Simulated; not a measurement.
# Sb4Os2, ωPBEh: a self-consistent calculation at fixed positions

Program: an electronic-structure code (development build), plane waves with its own PAW datasets. The cell is strained, with displaced atoms. It was generated, and needn't be a real material.

## Input

Lengths are in Å, energies in eV and positions fractional. Keys for the starting density, mixing and convergence are left out.

```yaml
crystal:
  lattice:
    - [5.944228, 0.033722, -0.046271]
    - [0.037949, 6.790333, -0.013609]
    - [-0.025014, -0.006538, 3.250444]
  atoms:
    - { symbol: Sb, position: [0.182333, 0.35421, 0.008022] }
    - { symbol: Sb, position: [0.819427, 0.627853, 0.015847] }
    - { symbol: Sb, position: [0.686229, 0.134332, 0.484732] }
    - { symbol: Sb, position: [0.315675, 0.859072, 0.49011] }
    - { symbol: Os, position: [0.006197, 0.998099, 0.007051] }
    - { symbol: Os, position: [0.50981, 0.486898, 0.470785] }
kpoints:
  mp_grid: { grid: [2, 2, 4], shift: [0, 0, 0] }
magnetization:
  spin_polarized: false
scf:
  occupations: { method: fermi_dirac }
hamiltonian:
  pseudopotentials: { kind: paw }
  xc: wpbeh
basis:
  ecutwfc: 420
```

## Result

The hybrid ran on the mesh above. Its free energy and density were then corrected to a 3×3×6 mesh, by adding the change that a PBE run showed between the two meshes.

- Free energy: -48692.8037 eV per cell, -8115.4673 eV per atom (its zero depends on the PAW datasets)
- Valence electrons: 92
- k-points at the start of the run: 12
- Spin: not polarised

Electrons near each atom are the smooth valence density's integral over a sphere (radii in Å: Sb 1.40, Os 1.40). The spheres may overlap, only waves up to 11 Å⁻¹ are summed, and the values aren't ionic charges.

| Atom | Electrons |
|---|---|
| Sb 1 | 13.24 |
| Sb 2 | 13.24 |
| Sb 3 | 13.26 |
| Sb 4 | 13.24 |
| Os 5 | 14.97 |
| Os 6 | 14.95 |

Long-wave Fourier components of the smooth valence density, as its integral over the cell times exp(-iG·r), in electrons:

| h k l | d, Å | Re | Im |
|---|---|---|---|
| 0 1 0 | 6.790 | -0.02 | -1.62 |
| 1 0 0 | 5.943 | 0.57 | 0.32 |
| 1 1 0 | 4.497 | 12.8 | -1.06 |
| 1 -1 0 | 4.447 | 12.0 | -2.40 |
| 0 2 0 | 3.395 | 14.3 | 1.46 |
| 0 0 1 | 3.250 | 0.16 | -5.19 |
| 2 0 0 | 2.972 | -5.66 | -1.55 |
| 1 2 0 | 2.962 | 31.4 | 1.08 |
| 0 1 -1 | 2.936 | -4.87 | -1.30 |
| 1 -2 0 | 2.934 | -30.8 | 4.10 |
| 0 1 1 | 2.927 | -5.00 | 1.12 |
| 1 0 -1 | 2.870 | 30.5 | -2.19 |
| 1 0 1 | 2.833 | 31.6 | 0.24 |
| 2 1 0 | 2.734 | -18.8 | -0.47 |

This state isn't known to be the ground state.
